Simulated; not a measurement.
# GeCH6, r2SCAN: a self-consistent calculation at fixed positions

Program: an electronic-structure code (development build), plane waves with its own PAW datasets. The system is an isolated atom, molecule or cluster in a periodic box.

## Input

Lengths are in Å, energies in eV and positions fractional. Keys for the starting density, mixing and convergence are left out.

```yaml
crystal:
  lattice:
    - [13.290969, 0.0, 0.0]
    - [0.0, 12.092504, 0.0]
    - [0.0, 0.0, 12.150454]
  atoms:
    - { symbol: Ge, position: [0.438969207, 0.487767096, 0.505739349] }
    - { symbol: C, position: [0.580265584, 0.535550521, 0.50992104] }
    - { symbol: H, position: [0.429802667, 0.40496628, 0.596965164] }
    - { symbol: H, position: [0.368449886, 0.584215681, 0.52768059] }
    - { symbol: H, position: [0.416174395, 0.431163946, 0.403034836] }
    - { symbol: H, position: [0.631550114, 0.47398969, 0.49491006] }
    - { symbol: H, position: [0.59693038, 0.582759159, 0.591490185] }
    - { symbol: H, position: [0.588719855, 0.59503372, 0.44153537] }
kpoints:
  mp_grid: { grid: [1, 1, 1], shift: [0.0, 0.0, 0.0] }
magnetization:
  spin_polarized: false
scf:
  occupations: { method: cold, width: 0.0114 }
  lower_state_search: "off"
hamiltonian:
  pseudopotentials: { kind: paw }
  xc: r2scan
basis:
  ecutwfc: 500
```

## Result

- Free energy: -4650.2114 eV per cell, -581.2764 eV per atom (its zero depends on the PAW datasets)
- Energy extrapolated to zero smearing: -4650.2114 eV per cell
- Valence electrons: 24
- k-points at the start of the run: 1
- Spin: not polarised

Electrons near each atom are the smooth valence density's integral over a sphere (radii in Å: Ge 1.40, C 1.06, H 0.66). The spheres may overlap, only waves up to 11 Å⁻¹ are summed, and the values aren't ionic charges.

| Atom | Electrons |
|---|---|
| Ge 1 | 13.75 |
| C 2 | 4.44 |
| H 3 | 0.72 |
| H 4 | 0.70 |
| H 5 | 0.74 |
| H 6 | 0.96 |
| H 7 | 0.78 |
| H 8 | 0.86 |

Long-wave Fourier components of the smooth valence density, as its integral over the cell times exp(-iG·r), in electrons:

| h k l | d, Å | Re | Im |
|---|---|---|---|
| 1 0 0 | 13.291 | -20.8 | -3.11 |
| 0 0 1 | 12.150 | -22.7 | 1.07 |
| 0 1 0 | 12.092 | -22.5 | 0.20 |
| 1 0 1 | 8.968 | 19.7 | 2.05 |
| 1 0 -1 | 8.968 | 19.6 | 3.88 |
| 1 1 0 | 8.944 | 18.2 | 3.02 |
| 1 -1 0 | 8.944 | 20.8 | 2.98 |
| 0 1 1 | 8.571 | 21.3 | -1.22 |
| 0 1 -1 | 8.571 | 21.4 | 0.69 |
| 1 1 1 | 7.203 | -17.4 | -2.05 |
| 1 1 -1 | 7.203 | -17.4 | -3.61 |
| 1 -1 1 | 7.203 | -19.8 | -2.07 |
| 1 -1 -1 | 7.203 | -19.6 | -3.78 |
| 2 0 0 | 6.646 | 12.7 | 5.71 |

This state isn't known to be the ground state.
